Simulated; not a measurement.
# Pb8Au4, PBE: a self-consistent calculation at fixed positions

Program: an electronic-structure code (development build), plane waves with its own PAW datasets. The cell is a slab in vacuum. It was generated, and needn't be a real material.

## Input

Lengths are in Å, energies in eV and positions fractional. Keys for the starting density, mixing and convergence are left out.

```yaml
crystal:
  lattice:
    - [5.587502, 0.0, 0.0]
    - [-2.914333, -5.184248, 0.0]
    - [0.0, 0.0, 25.61973331]
  atoms:
    - { symbol: Pb, position: [0.09072, 0.812006, 0.46555966] }
    - { symbol: Pb, position: [0.607269, 0.81503, 0.66721035] }
    - { symbol: Pb, position: [0.427714, 0.491932, 0.40427426] }
    - { symbol: Pb, position: [0.967868, 0.51281, 0.60291643] }
    - { symbol: Pb, position: [0.777567, 0.187855, 0.46800871] }
    - { symbol: Pb, position: [0.290498, 0.193415, 0.66822449] }
    - { symbol: Pb, position: [0.929344, 0.501507, 0.33177551] }
    - { symbol: Pb, position: [0.43487, 0.499802, 0.53133858] }
    - { symbol: Au, position: [0.421372, 0.998939, 0.36587407] }
    - { symbol: Au, position: [0.934525, 0.995694, 0.56605441] }
    - { symbol: Au, position: [0.946506, 0.006908, 0.36613454] }
    - { symbol: Au, position: [0.439626, 0.008324, 0.56797558] }
kpoints:
  mp_grid: { grid: [4, 4, 1], shift: [0.0, 0.5, 0.0] }
magnetization:
  spin_polarized: false
scf:
  occupations: { method: fermi_dirac }
  lower_state_search: "off"
hamiltonian:
  pseudopotentials: { kind: paw }
  xc: pbe
efield:
  axis: 3
  dipole_correction: true
  amplitude: -0.012
basis:
  ecutwfc: 420
```

## Result

- Free energy: -147847.8765 eV per cell, -12320.6564 eV per atom (its zero depends on the PAW datasets)
- Energy extrapolated to zero smearing: -147847.7617 eV per cell
- Valence electrons: 188
- k-points at the start of the run: 8
- Spin: not polarised

Electrons near each atom are the smooth valence density's integral over a sphere (radii in Å: Pb 1.40, Au 1.40). The spheres may overlap, only waves up to 11 Å⁻¹ are summed, and the values aren't ionic charges.

| Atom | Electrons |
|---|---|
| Pb 1 | 11.99 |
| Pb 2 | 11.95 |
| Pb 3 | 11.99 |
| Pb 4 | 11.98 |
| Pb 5 | 11.99 |
| Pb 6 | 11.94 |
| Pb 7 | 11.92 |
| Pb 8 | 12.00 |
| Au 9 | 17.82 |
| Au 10 | 17.87 |
| Au 11 | 17.82 |
| Au 12 | 17.87 |

Long-wave Fourier components of the smooth valence density, as its integral over the cell times exp(-iG·r), in electrons:

| h k l | d, Å | Re | Im |
|---|---|---|---|
| 0 0 1 | 25.620 | -143 | -3.23 |
| 0 0 2 | 12.810 | 45.2 | 2.90 |
| 0 0 3 | 8.540 | 32.9 | 4.90 |
| 0 0 4 | 6.405 | -48.4 | -20.0 |
| 0 1 0 | 5.184 | 36.7 | -0.79 |
| 0 0 5 | 5.124 | 18.8 | 33.7 |
| 0 1 1 | 5.081 | -29.2 | 2.06 |
| 0 1 -1 | 5.081 | -28.0 | -0.96 |
| 1 -1 0 | 4.966 | 1.42 | -2.03 |
| 1 -1 1 | 4.875 | -6.87 | 11.4 |
| 1 -1 -1 | 4.875 | 5.62 | -8.98 |
| 1 0 0 | 4.871 | 1.28 | -2.93 |
| 0 1 2 | 4.806 | 10.5 | -0.61 |
| 0 1 -2 | 4.806 | 8.31 | 0.38 |

This state isn't known to be the ground state.
